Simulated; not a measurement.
# H3LiEu, PBE: a self-consistent calculation at fixed positions

Program: an electronic-structure code (development build), plane waves with its own PAW datasets. The cell is strained, with displaced atoms. It was generated, and needn't be a real material.

## Input

Lengths are in Å, energies in eV and positions fractional. Keys for the starting density, mixing and convergence are left out.

```yaml
crystal:
  lattice:
    - [3.86117, -0.001292, -0.009649]
    - [-0.001292, 3.868663, -0.002792]
    - [-0.009649, -0.002792, 3.875414]
  atoms:
    - { symbol: H, position: [0.513555, 0.004353, 0.999719] }
    - { symbol: H, position: [0.001101, 0.513713, 0.993899] }
    - { symbol: H, position: [0.001926, 0.999661, 0.506968] }
    - { symbol: Li, position: [0.996137, 0.998082, 0.994748] }
    - { symbol: Eu, position: [0.502077, 0.519819, 0.49868] }
kpoints:
  mp_grid: { grid: [5, 5, 5], shift: [0.5, 0.5, 0.0] }
magnetization:
  spin_polarized: true
scf:
  occupations: { method: fermi_dirac }
hamiltonian:
  pseudopotentials: { kind: paw }
  xc: pbe
basis:
  ecutwfc: 420
```

## Result

- Free energy: -9021.2881 eV per cell, -1804.2576 eV per atom (its zero depends on the PAW datasets)
- Energy extrapolated to zero smearing: -9021.2701 eV per cell
- Valence electrons: 23
- k-points at the start of the run: 63
- Spin: collinear
- Total spin moment of the cell: about 7.0 μB

Electrons near each atom are the smooth valence density's integral over a sphere (radii in Å: H 0.66, Li 1.40, Eu 1.40). The spheres may overlap, only waves up to 11 Å⁻¹ are summed, and the values aren't ionic charges. The spin moments are the program's own, from other spheres that don't overlap.

| Atom | Electrons | Spin moment, μB |
|---|---|---|
| H 1 | 0.63 | -0.02 |
| H 2 | 0.63 | -0.02 |
| H 3 | 0.63 | -0.02 |
| Li 4 | 3.02 | 0.00 |
| Eu 5 | 14.75 | 6.72 |

Long-wave Fourier components of the smooth valence density, as its integral over the cell times exp(-iG·r), in electrons:

| h k l | d, Å | Re | Im |
|---|---|---|---|
| 0 0 1 | 3.875 | -8.69 | 0.05 |
| 0 1 0 | 3.869 | -8.58 | 1.55 |
| 1 0 0 | 3.861 | -8.67 | 0.27 |
| 1 0 -1 | 2.742 | 10.1 | -0.20 |
| 0 1 -1 | 2.740 | 9.99 | -1.19 |
| 0 1 1 | 2.736 | 9.99 | -0.91 |
| 1 -1 0 | 2.734 | 9.98 | 0.99 |
| 1 1 0 | 2.732 | 9.95 | -1.02 |
| 1 0 1 | 2.728 | 10.0 | 0.19 |
| 1 1 -1 | 2.238 | -7.16 | 1.16 |
| 1 -1 -1 | 2.237 | -7.20 | -0.77 |
| 1 -1 1 | 2.231 | -7.15 | -0.78 |
| 1 1 1 | 2.228 | -7.13 | 1.15 |
| 0 0 2 | 1.938 | 8.52 | 0.19 |

This state isn't known to be the ground state.
